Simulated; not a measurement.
# Sn, a composed functional: a self-consistent calculation at fixed positions

Program: an electronic-structure code (development build), plane waves with its own PAW datasets. The system is an isolated atom, molecule or cluster in a periodic box.

## Input

Lengths are in Å, energies in eV and positions fractional. Keys for the starting density, mixing and convergence are left out.

```yaml
crystal:
  lattice:
    - [11.158985, 0.0, 0.0]
    - [0.0, 9.562627, 0.0]
    - [0.0, 0.0, 11.15707]
  atoms:
    - { symbol: Sn, position: [0.24393, 0.752527, 0.424739] }
kpoints:
  mp_grid: { grid: [1, 1, 1], shift: [0.0, 0.0, 0.0] }
magnetization:
  spin_polarized: false
scf:
  occupations: { method: fermi_dirac, width: 0.0247 }
  lower_state_search: "off"
hamiltonian:
  pseudopotentials: { kind: paw }
  xc: { exchange: rpw86, correlation: lda }
basis:
  ecutwfc: 420
```

## Result

- Free energy: -6127.9906 eV per cell, -6127.9906 eV per atom (its zero depends on the PAW datasets)
- Energy extrapolated to zero smearing: -6127.9434 eV per cell
- Valence electrons: 14
- k-points at the start of the run: 1
- Spin: not polarised

Electrons near each atom are the smooth valence density's integral over a sphere (radii in Å: Sn 1.40). The spheres may overlap, only waves up to 11 Å⁻¹ are summed, and the values aren't ionic charges.

| Atom | Electrons |
|---|---|
| Sn 1 | 11.96 |

Long-wave Fourier components of the smooth valence density, as its integral over the cell times exp(-iG·r), in electrons:

| h k l | d, Å | Re | Im |
|---|---|---|---|
| 1 0 0 | 11.159 | 0.51 | -13.3 |
| 0 0 1 | 11.157 | -11.8 | -6.05 |
| 0 1 0 | 9.563 | 0.21 | 13.0 |
| 1 0 1 | 7.890 | -6.17 | 11.0 |
| 1 0 -1 | 7.890 | 5.32 | 11.5 |
| 1 1 0 | 7.261 | 12.4 | 0.28 |
| 1 -1 0 | 7.261 | -12.4 | -0.67 |
| 0 1 1 | 7.261 | 5.48 | -11.1 |
| 0 1 -1 | 7.261 | -5.83 | -11.0 |
| 1 1 1 | 6.086 | -10.4 | -5.63 |
| 1 1 -1 | 6.086 | -10.7 | 5.16 |
| 1 -1 1 | 6.086 | 10.2 | 5.96 |
| 1 -1 -1 | 6.086 | 10.8 | -4.82 |
| 2 0 0 | 5.580 | -11.5 | -0.88 |

This state isn't known to be the ground state.
